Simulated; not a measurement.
# O2Si4N4, PBE: a self-consistent calculation at fixed positions

Program: an electronic-structure code (development build), plane waves with its own PAW datasets. The cell is strained, with displaced atoms. It was generated, and needn't be a real material.

## Input

Lengths are in Å, energies in eV and positions fractional. Keys for the starting density, mixing and convergence are left out.

```yaml
crystal:
  lattice:
    - [4.614184, 2.789076, -0.192332]
    - [4.576971, -2.72896, -0.104275]
    - [0.162122, 0.077753, -4.970567]
  atoms:
    - { symbol: O, position: [0.211623, 0.788738, 0.766264] }
    - { symbol: O, position: [0.777759, 0.201096, 0.266788] }
    - { symbol: Si, position: [0.316918, 0.016043, 0.72254] }
    - { symbol: Si, position: [0.668864, 0.961908, 0.219219] }
    - { symbol: Si, position: [0.998319, 0.64224, 0.725781] }
    - { symbol: Si, position: [0.013626, 0.335319, 0.224537] }
    - { symbol: "N", position: [0.34505, 0.085415, 0.35951] }
    - { symbol: "N", position: [0.664021, 0.904014, 0.885365] }
    - { symbol: "N", position: [0.9089, 0.650326, 0.363642] }
    - { symbol: "N", position: [0.092493, 0.335648, 0.86733] }
kpoints:
  mp_grid: { grid: [4, 4, 4], shift: [0.5, 0.5, 0.0] }
magnetization:
  spin_polarized: false
scf:
  occupations: { method: fermi_dirac }
  lower_state_search: "off"
hamiltonian:
  pseudopotentials: { kind: paw }
  xc: pbe
basis:
  ecutwfc: 420
```

## Result

- Free energy: -5223.8312 eV per cell, -522.3831 eV per atom (its zero depends on the PAW datasets)
- Energy extrapolated to zero smearing: -5223.8312 eV per cell
- Valence electrons: 48
- k-points at the start of the run: 32
- Spin: not polarised

Electrons near each atom are the smooth valence density's integral over a sphere (radii in Å: O 0.95, Si 1.40, N 1.02). The spheres may overlap, only waves up to 11 Å⁻¹ are summed, and the values aren't ionic charges.

| Atom | Electrons |
|---|---|
| O 1 | 5.96 |
| O 2 | 5.88 |
| Si 3 | 5.74 |
| Si 4 | 6.21 |
| Si 5 | 5.53 |
| Si 6 | 5.49 |
| N 7 | 5.27 |
| N 8 | 5.18 |
| N 9 | 5.30 |
| N 10 | 5.41 |

Long-wave Fourier components of the smooth valence density, as its integral over the cell times exp(-iG·r), in electrons:

| h k l | d, Å | Re | Im |
|---|---|---|---|
| 0 0 1 | 4.961 | 0.68 | -0.62 |
| 1 0 0 | 4.752 | 7.15 | 0.01 |
| 0 1 0 | 4.703 | 7.29 | 0.22 |
| 1 1 0 | 4.588 | -10.2 | 0.01 |
| 1 0 1 | 3.540 | 10.2 | 2.00 |
| 1 1 1 | 3.482 | 0.20 | 0.95 |
| 0 1 1 | 3.425 | -8.56 | -1.30 |
| 0 1 -1 | 3.402 | 9.35 | 0.00 |
| 1 0 -1 | 3.333 | -9.79 | 0.40 |
| 1 1 -1 | 3.265 | -1.14 | -0.51 |
| 1 -1 0 | 2.758 | -8.76 | 0.07 |
| 2 1 0 | 2.688 | -5.80 | -0.21 |
| 1 2 0 | 2.662 | -3.54 | -0.02 |
| 0 0 2 | 2.481 | -10.5 | 12.9 |

This state isn't known to be the ground state.
